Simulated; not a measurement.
# CsF6Pb, PBE: a self-consistent calculation at fixed positions

Program: an electronic-structure code (development build), plane waves with its own PAW datasets. The cell is a known structure type with other elements put in, then strained and with its atoms displaced. It was generated, and needn't be a real material.

## Input

Lengths are in Å, energies in eV and positions fractional. Keys for the starting density, mixing and convergence are left out.

```yaml
crystal:
  lattice:
    - [4.059689, 2.219477, 2.668456]
    - [-4.16054, 2.236367, 2.799425]
    - [-0.035798, -4.562481, 2.822443]
  atoms:
    - { symbol: Cs, position: [0.546671, 0.552226, 0.532734] }
    - { symbol: F, position: [0.713434, 0.784212, 0.134945] }
    - { symbol: F, position: [0.10231, 0.710437, 0.80206] }
    - { symbol: F, position: [0.788699, 0.077774, 0.728091] }
    - { symbol: F, position: [0.305871, 0.230731, 0.935921] }
    - { symbol: F, position: [0.903137, 0.26224, 0.17578] }
    - { symbol: F, position: [0.23779, 0.92441, 0.29861] }
    - { symbol: Pb, position: [0.994221, 0.969591, 0.979991] }
kpoints:
  mp_grid: { grid: [4, 4, 4], shift: [0.0, 0.5, 0.0] }
magnetization:
  spin_polarized: false
scf:
  occupations: { method: fermi_dirac, width: 0.0213 }
  lower_state_search: "off"
hamiltonian:
  pseudopotentials: { kind: paw }
  xc: pbe
basis:
  ecutwfc: 420
```

## Result

- Free energy: -22423.7565 eV per cell, -2802.9696 eV per atom (its zero depends on the PAW datasets)
- Energy extrapolated to zero smearing: -22423.7369 eV per cell
- Valence electrons: 65
- k-points at the start of the run: 32
- Spin: not polarised

Electrons near each atom are the smooth valence density's integral over a sphere (radii in Å: Cs 1.40, F 0.96, Pb 1.40). The spheres may overlap, only waves up to 11 Å⁻¹ are summed, and the values aren't ionic charges.

| Atom | Electrons |
|---|---|
| Cs 1 | 6.69 |
| F 2 | 6.70 |
| F 3 | 6.76 |
| F 4 | 6.77 |
| F 5 | 6.61 |
| F 6 | 6.63 |
| F 7 | 6.60 |
| Pb 8 | 13.00 |

Long-wave Fourier components of the smooth valence density, as its integral over the cell times exp(-iG·r), in electrons:

| h k l | d, Å | Re | Im |
|---|---|---|---|
| 0 1 0 | 5.405 | 16.5 | 3.64 |
| 0 0 1 | 5.319 | 17.3 | 0.81 |
| 1 0 0 | 5.248 | 13.8 | 2.01 |
| 1 -1 0 | 4.108 | 12.6 | -0.21 |
| 0 1 -1 | 3.972 | 10.9 | -1.33 |
| 1 0 -1 | 3.956 | 12.7 | -2.54 |
| 0 1 1 | 3.633 | 11.6 | -3.73 |
| 1 0 1 | 3.549 | 14.0 | 0.86 |
| 1 1 0 | 3.496 | 12.0 | 0.63 |
| 1 -1 -1 | 3.279 | 10.4 | -0.03 |
| 1 -1 1 | 3.225 | 9.99 | -0.88 |
| 1 1 -1 | 3.113 | 14.9 | 1.05 |
| 1 1 1 | 2.762 | -20.0 | 7.90 |
| 0 2 0 | 2.703 | -5.35 | 0.17 |

This state isn't known to be the ground state.
